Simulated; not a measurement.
# BaFe4S6, r2SCAN: a self-consistent calculation at fixed positions

Program: an electronic-structure code (development build), plane waves with its own PAW datasets. The cell is a crystal's, with a point defect. It was generated, and needn't be a real material.

## Input

Lengths are in Å, energies in eV and positions fractional. Keys for the starting density, mixing and convergence are left out.

```yaml
crystal:
  lattice:
    - [4.49869, 5.695697, 0.036541]
    - [4.494375, -5.692318, -0.003621]
    - [-0.019812, -0.018923, -5.365557]
  atoms:
    - { symbol: Ba, position: [0.309518, 0.6654, 0.247989] }
    - { symbol: Fe, position: [0.85929, 0.891825, 0.995614] }
    - { symbol: Fe, position: [0.151819, 0.134115, 0.485731] }
    - { symbol: Fe, position: [0.153009, 0.162742, 0.959369] }
    - { symbol: Fe, position: [0.90632, 0.865381, 0.518325] }
    - { symbol: S, position: [0.577886, 0.841954, 0.796388] }
    - { symbol: S, position: [0.434498, 0.19258, 0.201452] }
    - { symbol: S, position: [0.877954, 0.590691, 0.261237] }
    - { symbol: S, position: [0.166953, 0.389168, 0.725785] }
    - { symbol: S, position: [0.108475, 0.876696, 0.823321] }
    - { symbol: S, position: [0.863536, 0.126099, 0.270121] }
kpoints:
  mp_grid: { grid: [3, 3, 4], shift: [0.5, 0.0, 0.0] }
magnetization:
  spin_polarized: false
scf:
  occupations: { method: fermi_dirac }
  lower_state_search: "off"
hamiltonian:
  pseudopotentials: { kind: paw }
  xc: r2scan
total_charge: 1
basis:
  ecutwfc: 500
```

## Result

- Free energy: -29349.8102 eV per cell, -2668.1646 eV per atom (its zero depends on the PAW datasets)
- Energy extrapolated to zero smearing: -29349.6137 eV per cell
- Valence electrons: 109
- k-points at the start of the run: 19
- Spin: not polarised

Electrons near each atom are the smooth valence density's integral over a sphere (radii in Å: Ba 1.40, Fe 1.40, S 1.32). The spheres may overlap, only waves up to 11 Å⁻¹ are summed, and the values aren't ionic charges.

| Atom | Electrons |
|---|---|
| Ba 1 | 7.27 |
| Fe 2 | 16.01 |
| Fe 3 | 15.67 |
| Fe 4 | 16.06 |
| Fe 5 | 15.71 |
| S 6 | 5.12 |
| S 7 | 5.03 |
| S 8 | 5.07 |
| S 9 | 5.40 |
| S 10 | 5.67 |
| S 11 | 5.21 |

Long-wave Fourier components of the smooth valence density, as its integral over the cell times exp(-iG·r), in electrons:

| h k l | d, Å | Re | Im |
|---|---|---|---|
| 1 0 0 | 7.060 | 40.3 | -11.6 |
| 0 1 0 | 7.055 | 38.6 | 2.24 |
| 1 -1 0 | 5.694 | 51.9 | 3.89 |
| 0 0 1 | 5.365 | 2.96 | -2.67 |
| 1 1 0 | 4.496 | -7.14 | 4.46 |
| 1 0 -1 | 4.293 | -7.95 | -1.99 |
| 0 1 -1 | 4.274 | 3.97 | -6.79 |
| 0 1 1 | 4.268 | 0.24 | 5.03 |
| 1 0 1 | 4.251 | -1.08 | 6.06 |
| 1 -1 -1 | 3.919 | 3.42 | -2.91 |
| 1 -1 1 | 3.891 | -3.36 | 14.3 |
| 2 0 0 | 3.530 | -6.25 | 3.26 |
| 0 2 0 | 3.528 | -9.75 | -1.70 |
| 2 -1 0 | 3.498 | 32.8 | -6.93 |

This state isn't known to be the ground state.
